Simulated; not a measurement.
# Ti4Ru4, HSE06: a self-consistent calculation at fixed positions

Program: an electronic-structure code (development build), plane waves with its own PAW datasets. The cell is a known structure type with other elements put in, at an estimated volume. It was generated, and needn't be a real material.

## Input

Lengths are in Å, energies in eV and positions fractional. Keys for the starting density, mixing and convergence are left out.

```yaml
crystal:
  lattice:
    - [3.425285, 0.0, 0.0]
    - [-1.712643, 2.966387, 0.0]
    - [0.0, 0.0, 11.456618]
  atoms:
    - { symbol: Ti, position: [0.33333, 0.66667, 0.125] }
    - { symbol: Ti, position: [0.66666, 0.33333, 0.625] }
    - { symbol: Ti, position: [0.33333, 0.66667, 0.375] }
    - { symbol: Ti, position: [0.66667, 0.33334, 0.875] }
    - { symbol: Ru, position: [0.0, 0.0, 0.0] }
    - { symbol: Ru, position: [0.0, 0.0, 0.5] }
    - { symbol: Ru, position: [0.66667, 0.33333, 0.25] }
    - { symbol: Ru, position: [0.33334, 0.66667, 0.75] }
kpoints:
  mp_grid: { grid: [4, 4, 1], shift: [0, 0, 0] }
magnetization:
  spin_polarized: false
scf:
  occupations: { method: fermi_dirac }
hamiltonian:
  pseudopotentials: { kind: paw }
  xc: hse06
basis:
  ecutwfc: 420
```

## Result

The hybrid ran on the mesh above. Its free energy and density were then corrected to a 6×6×2 mesh, by adding the change that a PBE run showed between the two meshes.

- Free energy: -33516.4141 eV per cell, -4189.5518 eV per atom (its zero depends on the PAW datasets)
- Valence electrons: 112
- k-points at the start of the run: 4
- Spin: not polarised

Electrons near each atom are the smooth valence density's integral over a sphere (radii in Å: Ti 1.40, Ru 1.40). The spheres may overlap, only waves up to 11 Å⁻¹ are summed, and the values aren't ionic charges.

| Atom | Electrons |
|---|---|
| Ti 1 | 11.55 |
| Ti 2 | 11.55 |
| Ti 3 | 11.55 |
| Ti 4 | 11.55 |
| Ru 5 | 15.66 |
| Ru 6 | 15.66 |
| Ru 7 | 15.64 |
| Ru 8 | 15.64 |

Long-wave Fourier components of the smooth valence density, as its integral over the cell times exp(-iG·r), in electrons:

| h k l | d, Å | Re | Im |
|---|---|---|---|
| 0 0 2 | 5.728 | -0.03 | 0.00 |
| 1 0 0 | 2.966 | -4.77 | 0.00 |
| 0 1 0 | 2.966 | -4.77 | 0.00 |
| 1 -1 0 | 2.966 | -4.77 | 0.00 |
| 0 1 1 | 2.872 | 1.03 | 0.00 |
| 0 1 -1 | 2.872 | -1.03 | 0.00 |
| 1 0 1 | 2.872 | -1.03 | 0.00 |
| 1 0 -1 | 2.872 | 1.03 | 0.00 |
| 1 -1 1 | 2.872 | 1.03 | 0.00 |
| 1 -1 -1 | 2.872 | -1.03 | 0.00 |
| 0 0 4 | 2.864 | 9.49 | 0.00 |
| 0 1 2 | 2.634 | 25.6 | 0.00 |
| 0 1 -2 | 2.634 | 25.6 | 0.00 |
| 1 0 2 | 2.634 | 25.6 | 0.00 |

This state isn't known to be the ground state.
